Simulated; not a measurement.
# Re2LaZn2, PBE: a self-consistent calculation at fixed positions

Program: an electronic-structure code (development build), plane waves with its own PAW datasets. The cell is a known structure type with other elements put in, at an estimated volume. It was generated, and needn't be a real material.

## Input

Lengths are in Å, energies in eV and positions fractional. Keys for the starting density, mixing and convergence are left out.

```yaml
crystal:
  lattice:
    - [0.0, 4.325243, 0.0]
    - [4.325243, 0.0, 0.0]
    - [2.162621, 2.162621, -5.550157]
  atoms:
    - { symbol: Re, position: [0.75, 0.25, 0.5] }
    - { symbol: Re, position: [0.25, 0.75, 0.5] }
    - { symbol: La, position: [0.0, 0.0, 0.0] }
    - { symbol: Zn, position: [0.378, 0.378, 0.244] }
    - { symbol: Zn, position: [0.622, 0.622, 0.756] }
kpoints:
  mp_grid: { grid: [5, 5, 3], shift: [0.0, 0.0, 0.5] }
magnetization:
  spin_polarized: false
scf:
  occupations: { method: fermi_dirac }
  lower_state_search: "off"
hamiltonian:
  pseudopotentials: { kind: paw }
  xc: pbe
basis:
  ecutwfc: 420
```

## Result

- Free energy: -34622.2448 eV per cell, -6924.4490 eV per atom (its zero depends on the PAW datasets)
- Energy extrapolated to zero smearing: -34622.1386 eV per cell
- Valence electrons: 65
- k-points at the start of the run: 24
- Spin: not polarised

Electrons near each atom are the smooth valence density's integral over a sphere (radii in Å: Re 1.40, La 1.40, Zn 1.40). The spheres may overlap, only waves up to 11 Å⁻¹ are summed, and the values aren't ionic charges.

| Atom | Electrons |
|---|---|
| Re 1 | 13.42 |
| Re 2 | 13.42 |
| La 3 | 8.11 |
| Zn 4 | 11.65 |
| Zn 5 | 11.65 |

Long-wave Fourier components of the smooth valence density, as its integral over the cell times exp(-iG·r), in electrons:

| h k l | d, Å | Re | Im |
|---|---|---|---|
| 0 0 1 | 5.550 | -16.2 | 0.00 |
| 0 1 0 | 4.030 | -7.98 | 0.00 |
| 1 0 0 | 4.030 | -7.98 | 0.00 |
| 0 1 1 | 4.030 | -7.98 | 0.00 |
| 1 0 1 | 4.030 | -7.98 | 0.00 |
| 1 1 1 | 3.058 | 4.43 | 0.00 |
| 1 -1 0 | 3.058 | 4.43 | 0.00 |
| 0 1 -1 | 2.812 | 14.3 | 0.00 |
| 1 0 -1 | 2.812 | 14.3 | 0.00 |
| 0 1 2 | 2.812 | 14.3 | 0.00 |
| 1 0 2 | 2.812 | 14.3 | 0.00 |
| 0 0 2 | 2.775 | 2.11 | 0.00 |
| 1 -1 1 | 2.679 | 18.1 | 0.00 |
| 1 -1 -1 | 2.679 | 18.1 | 0.00 |

This state isn't known to be the ground state.
